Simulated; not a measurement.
# Yb2P2, r2SCAN: a self-consistent calculation at fixed positions

Program: an electronic-structure code (development build), plane waves with its own PAW datasets. The cell is a known structure type with other elements put in, at an estimated volume. It was generated, and needn't be a real material.

## Input

Lengths are in Å, energies in eV and positions fractional. Keys for the starting density, mixing and convergence are left out.

```yaml
crystal:
  lattice:
    - [5.56213551, 2.78106776, 2.78106776]
    - [2.78106776, 5.56213551, 2.78106776]
    - [2.78106776, 2.78106776, 5.56213551]
  atoms:
    - { symbol: Yb, position: [0.0, 0.0, 0.0], spin: 1.0 }
    - { symbol: Yb, position: [0.5, 0.5, 0.5], spin: -1.0 }
    - { symbol: P, position: [0.25, 0.25, 0.25] }
    - { symbol: P, position: [0.75, 0.75, 0.75] }
kpoints:
  mp_grid: { grid: [5, 5, 5], shift: [0.5, 0.5, 0.5] }
magnetization:
  spin_polarized: true
scf:
  occupations: { method: fermi_dirac }
hamiltonian:
  pseudopotentials: { kind: paw }
  xc: r2scan
basis:
  ecutwfc: 500
```

## Result

- Free energy: -29135.9054 eV per cell, -7283.9763 eV per atom (its zero depends on the PAW datasets)
- Energy extrapolated to zero smearing: -29135.8208 eV per cell
- Valence electrons: 58
- k-points at the start of the run: 63 (the crystal's symmetry wasn't imposed)
- Spin: collinear
- Total spin moment of the cell: about 0.0 μB

Electrons near each atom are the smooth valence density's integral over a sphere (radii in Å: Yb 1.40, P 1.39). The spheres may overlap, only waves up to 11 Å⁻¹ are summed, and the values aren't ionic charges. The spin moments are the program's own, from other spheres that don't overlap.

| Atom | Electrons | Spin moment, μB |
|---|---|---|
| Yb 1 | 22.02 | 0.57 |
| Yb 2 | 22.02 | -0.57 |
| P 3 | 4.67 | 0.00 |
| P 4 | 4.67 | 0.00 |

Long-wave Fourier components of the smooth valence density, as its integral over the cell times exp(-iG·r), in electrons:

| h k l | d, Å | Re | Im |
|---|---|---|---|
| 2 2 2 | 3.211 | 29.7 | 0.00 |
| 0 1 1 | 3.211 | 29.7 | 0.00 |
| 1 0 1 | 3.211 | 29.7 | 0.00 |
| 1 1 0 | 3.211 | 29.7 | 0.00 |
| 1 1 2 | 2.781 | 34.3 | 0.00 |
| 1 2 1 | 2.781 | 34.3 | 0.00 |
| 2 1 1 | 2.781 | 34.3 | 0.00 |
| 2 3 3 | 1.966 | 23.7 | 0.00 |
| 3 2 3 | 1.966 | 23.7 | 0.00 |
| 3 3 2 | 1.966 | 23.7 | 0.00 |
| 1 0 -1 | 1.966 | 23.7 | 0.00 |
| 1 -1 0 | 1.966 | 23.7 | 0.00 |
| 0 1 -1 | 1.966 | 23.7 | 0.00 |
| 3 3 4 | 1.677 | 19.3 | 0.00 |

This state isn't known to be the ground state.
